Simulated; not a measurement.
# SAu2, a composed functional: a self-consistent calculation at fixed positions

Program: an electronic-structure code (development build), plane waves with its own PAW datasets. The system is an isolated atom, molecule or cluster in a periodic box.

## Input

Lengths are in Å, energies in eV and positions fractional. Keys for the starting density, mixing and convergence are left out.

```yaml
crystal:
  lattice:
    - [11.493564, 0.0, 0.0]
    - [0.0, 9.459821, 0.0]
    - [0.0, 0.0, 10.787816]
  atoms:
    - { symbol: S, position: [0.380447119, 0.42434938, 0.62788861] }
    - { symbol: Au, position: [0.650737638, 0.484355907, 0.603421729] }
    - { symbol: Au, position: [0.349262362, 0.57565062, 0.37211139] }
kpoints:
  mp_grid: { grid: [1, 1, 1], shift: [0, 0, 0] }
magnetization:
  spin_polarized: true
scf:
  occupations: { method: fermi_dirac, width: 0.0104 }
hamiltonian:
  pseudopotentials: { kind: paw }
  xc:
    exchange: pbe
    correlation: pbe
    exx: [{ coeff: 0.282, omega: 0.477 }, { coeff: 0.114 }]
total_charge: 1
basis:
  ecutwfc: 420
```

## Result

- Free energy: -27192.8366 eV per cell, -9064.2789 eV per atom (its zero depends on the PAW datasets)
- Valence electrons: 43
- k-points at the start of the run: 1
- Spin: collinear
- Total spin moment of the cell: about 1.0 μB

Electrons near each atom are the smooth valence density's integral over a sphere (radii in Å: S 1.32, Au 1.40). The spheres may overlap, only waves up to 11 Å⁻¹ are summed, and the values aren't ionic charges. The spin moments are the program's own, from other spheres that don't overlap.

| Atom | Electrons | Spin moment, μB |
|---|---|---|
| S 1 | 4.67 | 1.25 |
| Au 2 | 17.42 | -0.12 |
| Au 3 | 17.42 | -0.10 |

Long-wave Fourier components of the smooth valence density, as its integral over the cell times exp(-iG·r), in electrons:

| h k l | d, Å | Re | Im |
|---|---|---|---|
| 1 0 0 | 11.494 | -25.1 | -3.82 |
| 0 0 1 | 10.788 | -30.5 | 1.96 |
| 0 1 0 | 9.460 | -38.1 | 3.82 |
| 1 0 1 | 7.866 | 1.85 | -0.51 |
| 1 0 -1 | 7.866 | 33.8 | 2.76 |
| 1 1 0 | 7.304 | 28.3 | -0.18 |
| 1 -1 0 | 7.304 | 16.2 | 3.54 |
| 0 1 1 | 7.112 | 35.4 | -5.09 |
| 0 1 -1 | 7.112 | 19.0 | 0.12 |
| 1 1 1 | 6.048 | -10.5 | -1.26 |
| 1 1 -1 | 6.048 | -29.8 | 4.15 |
| 1 -1 1 | 6.048 | 7.78 | 5.54 |
| 1 -1 -1 | 6.048 | -30.9 | -7.50 |
| 2 0 0 | 5.747 | -9.77 | 4.54 |

This state isn't known to be the ground state.
